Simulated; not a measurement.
# LuRbS2, r2SCAN: a self-consistent calculation at fixed positions

Program: an electronic-structure code (development build), plane waves with its own PAW datasets. The cell is a known structure type with other elements put in, then strained and with its atoms displaced. It was generated, and needn't be a real material.

## Input

Lengths are in Å, energies in eV and positions fractional. Keys for the starting density, mixing and convergence are left out.

```yaml
crystal:
  lattice:
    - [4.090955, 0.002848, -0.001953]
    - [-2.043011, 3.543998, 0.001042]
    - [-2.048261, 1.180523, 7.561926]
  atoms:
    - { symbol: Lu, position: [0.516088, 0.513549, 0.511542] }
    - { symbol: Rb, position: [0.94784, 0.057259, 0.008764] }
    - { symbol: S, position: [0.199043, 0.786526, 0.699502] }
    - { symbol: S, position: [0.813967, 0.236203, 0.317476] }
kpoints:
  mp_grid: { grid: [5, 5, 3], shift: [0.0, 0.0, 0.5] }
magnetization:
  spin_polarized: false
scf:
  occupations: { method: fermi_dirac }
  lower_state_search: "off"
hamiltonian:
  pseudopotentials: { kind: paw }
  xc: r2scan
basis:
  ecutwfc: 500
```

## Result

- Free energy: -19841.4380 eV per cell, -4960.3595 eV per atom (its zero depends on the PAW datasets)
- Energy extrapolated to zero smearing: -19841.4380 eV per cell
- Valence electrons: 46
- k-points at the start of the run: 38
- Spin: not polarised

Electrons near each atom are the smooth valence density's integral over a sphere (radii in Å: Lu 1.40, Rb 1.40, S 1.32). The spheres may overlap, only waves up to 11 Å⁻¹ are summed, and the values aren't ionic charges.

| Atom | Electrons |
|---|---|
| Lu 1 | 22.73 |
| Rb 2 | 7.49 |
| S 3 | 5.41 |
| S 4 | 5.40 |

Long-wave Fourier components of the smooth valence density, as its integral over the cell times exp(-iG·r), in electrons:

| h k l | d, Å | Re | Im |
|---|---|---|---|
| 0 0 1 | 7.561 | -19.3 | 1.45 |
| 0 0 2 | 3.780 | 18.8 | -2.76 |
| 0 1 0 | 3.503 | -12.7 | -0.26 |
| 1 0 0 | 3.503 | -11.3 | 3.38 |
| 1 -1 -1 | 3.499 | -15.8 | 2.24 |
| 1 0 -1 | 3.385 | 16.2 | 1.19 |
| 0 1 1 | 3.384 | 16.1 | -4.01 |
| 1 -1 0 | 3.380 | 16.3 | 2.59 |
| 0 1 -1 | 3.006 | 25.9 | -1.56 |
| 1 0 1 | 3.005 | 24.9 | -2.20 |
| 1 -1 -2 | 3.005 | 25.3 | 5.94 |
| 1 0 -2 | 2.795 | -11.3 | 1.00 |
| 0 1 2 | 2.794 | -10.1 | 1.59 |
| 1 -1 1 | 2.790 | -9.70 | 3.62 |

This state isn't known to be the ground state.
